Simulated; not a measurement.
# C4O4, PBE: a self-consistent calculation at fixed positions

Program: an electronic-structure code (development build), plane waves with its own PAW datasets. The cell is strained, with displaced atoms. It was generated, and needn't be a real material.

## Input

Lengths are in Å, energies in eV and positions fractional. Keys for the starting density, mixing and convergence are left out.

```yaml
crystal:
  lattice:
    - [5.65686962, 0.02757134, -0.01357922]
    - [0.02757134, 5.72187929, -0.04351976]
    - [-0.01357922, -0.04351976, 5.74244375]
  atoms:
    - { symbol: C, position: [0.95575592, 0.94901153, 0.95027026] }
    - { symbol: C, position: [0.53292104, 0.03695255, 0.46125556] }
    - { symbol: C, position: [0.44817875, 0.53307516, 0.05501923] }
    - { symbol: C, position: [0.04104662, 0.44811758, 0.55223268] }
    - { symbol: O, position: [0.06422113, 0.06799357, 0.07969029] }
    - { symbol: O, position: [0.43386604, 0.95114271, 0.58347498] }
    - { symbol: O, position: [0.56417985, 0.41528805, 0.95286738] }
    - { symbol: O, position: [0.9168908, 0.56550288, 0.44188914] }
kpoints:
  mp_grid: { grid: [3, 3, 3], shift: [0.0, 0.0, 0.0] }
magnetization:
  spin_polarized: false
scf:
  occupations: { method: fermi_dirac, width: 0.0148 }
  lower_state_search: "off"
hamiltonian:
  pseudopotentials: { kind: paw }
  xc: pbe
basis:
  ecutwfc: 420
```

## Result

- Free energy: -3265.5647 eV per cell, -408.1956 eV per atom (its zero depends on the PAW datasets)
- Energy extrapolated to zero smearing: -3265.5647 eV per cell
- Valence electrons: 40
- k-points at the start of the run: 14
- Spin: not polarised

Electrons near each atom are the smooth valence density's integral over a sphere (radii in Å: C 1.06, O 0.95). The spheres may overlap, only waves up to 11 Å⁻¹ are summed, and the values aren't ionic charges.

| Atom | Electrons |
|---|---|
| C 1 | 4.49 |
| C 2 | 5.33 |
| C 3 | 4.91 |
| C 4 | 4.57 |
| O 5 | 5.90 |
| O 6 | 6.20 |
| O 7 | 6.05 |
| O 8 | 5.93 |

Long-wave Fourier components of the smooth valence density, as its integral over the cell times exp(-iG·r), in electrons:

| h k l | d, Å | Re | Im |
|---|---|---|---|
| 0 0 1 | 5.742 | 0.09 | -0.13 |
| 0 1 0 | 5.721 | 0.49 | -1.30 |
| 1 0 0 | 5.657 | -0.29 | 0.21 |
| 0 1 -1 | 4.084 | 0.02 | -5.23 |
| 1 1 0 | 4.042 | -0.67 | -3.84 |
| 1 0 -1 | 4.039 | -0.50 | 3.51 |
| 0 1 1 | 4.022 | -0.48 | -3.64 |
| 1 0 1 | 4.020 | -0.05 | -4.43 |
| 1 -1 0 | 4.003 | 0.04 | -5.54 |
| 1 1 -1 | 3.327 | 23.2 | 2.18 |
| 1 -1 1 | 3.295 | 21.4 | -2.23 |
| 1 1 1 | 3.284 | 22.1 | 0.52 |
| 1 -1 -1 | 3.273 | 21.1 | 2.84 |
| 0 0 2 | 2.871 | 17.4 | -2.41 |

This state isn't known to be the ground state.
